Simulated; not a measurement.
# Na4HgBr2, HSE06: a self-consistent calculation at fixed positions

Program: an electronic-structure code (development build), plane waves with its own PAW datasets. The cell is a known structure type with other elements put in, at an estimated volume. It was generated, and needn't be a real material.

## Input

Lengths are in Å, energies in eV and positions fractional. Keys for the starting density, mixing and convergence are left out.

```yaml
crystal:
  lattice:
    - [5.334811, 0.0, 0.0]
    - [-2.667406, 4.620087, 0.0]
    - [0.0, -3.080055, 9.035868]
  atoms:
    - { symbol: Na, position: [0.2075, 0.415, 0.6225] }
    - { symbol: Na, position: [0.7925, 0.585, 0.3775] }
    - { symbol: Hg, position: [0.0, 0.0, 0.0] }
    - { symbol: Br, position: [0.0933, 0.1866, 0.2799] }
    - { symbol: Br, position: [0.9067, 0.8134, 0.7201] }
    - { symbol: Na, position: [0.4019, 0.8038, 0.2057] }
    - { symbol: Na, position: [0.5981, 0.1962, 0.7943] }
kpoints:
  mp_grid: { grid: [3, 3, 1], shift: [0, 0, 0] }
magnetization:
  spin_polarized: false
scf:
  occupations: { method: methfessel_paxton, width: 0.0995 }
hamiltonian:
  pseudopotentials: { kind: paw }
  xc: hse06
basis:
  ecutwfc: 420
```

## Result

The hybrid ran on the mesh above. Its free energy and density were then corrected to a 4×4×2 mesh, by adding the change that a PBE run showed between the two meshes.

- Free energy: -25335.1088 eV per cell, -3619.3013 eV per atom (its zero depends on the PAW datasets)
- Valence electrons: 70
- k-points at the start of the run: 4
- Spin: not polarised

Electrons near each atom are the smooth valence density's integral over a sphere (radii in Å: Na 1.40, Hg 1.40, Br 1.40). The spheres may overlap, only waves up to 11 Å⁻¹ are summed, and the values aren't ionic charges.

| Atom | Electrons |
|---|---|
| Na 1 | 8.18 |
| Na 2 | 8.18 |
| Hg 3 | 18.66 |
| Br 4 | 6.16 |
| Br 5 | 6.16 |
| Na 6 | 8.17 |
| Na 7 | 8.17 |

Long-wave Fourier components of the smooth valence density, as its integral over the cell times exp(-iG·r), in electrons:

| h k l | d, Å | Re | Im |
|---|---|---|---|
| 0 0 1 | 9.036 | 9.07 | 0.00 |
| 0 1 -1 | 4.554 | 15.8 | 0.00 |
| 1 0 0 | 4.554 | 15.7 | 0.00 |
| 1 -1 0 | 4.554 | 15.7 | 0.00 |
| 0 0 2 | 4.518 | -4.69 | 0.00 |
| 1 0 -1 | 4.373 | 11.4 | 0.00 |
| 1 -1 1 | 4.373 | 11.4 | 0.00 |
| 0 1 0 | 4.373 | 11.5 | 0.00 |
| 0 1 -2 | 3.817 | 4.71 | 0.00 |
| 1 0 1 | 3.817 | 4.62 | 0.00 |
| 1 -1 -1 | 3.817 | 4.62 | 0.00 |
| 1 0 -2 | 3.516 | 34.3 | 0.00 |
| 1 -1 2 | 3.516 | 34.3 | 0.00 |
| 0 1 1 | 3.516 | 34.4 | 0.00 |

This state isn't known to be the ground state.
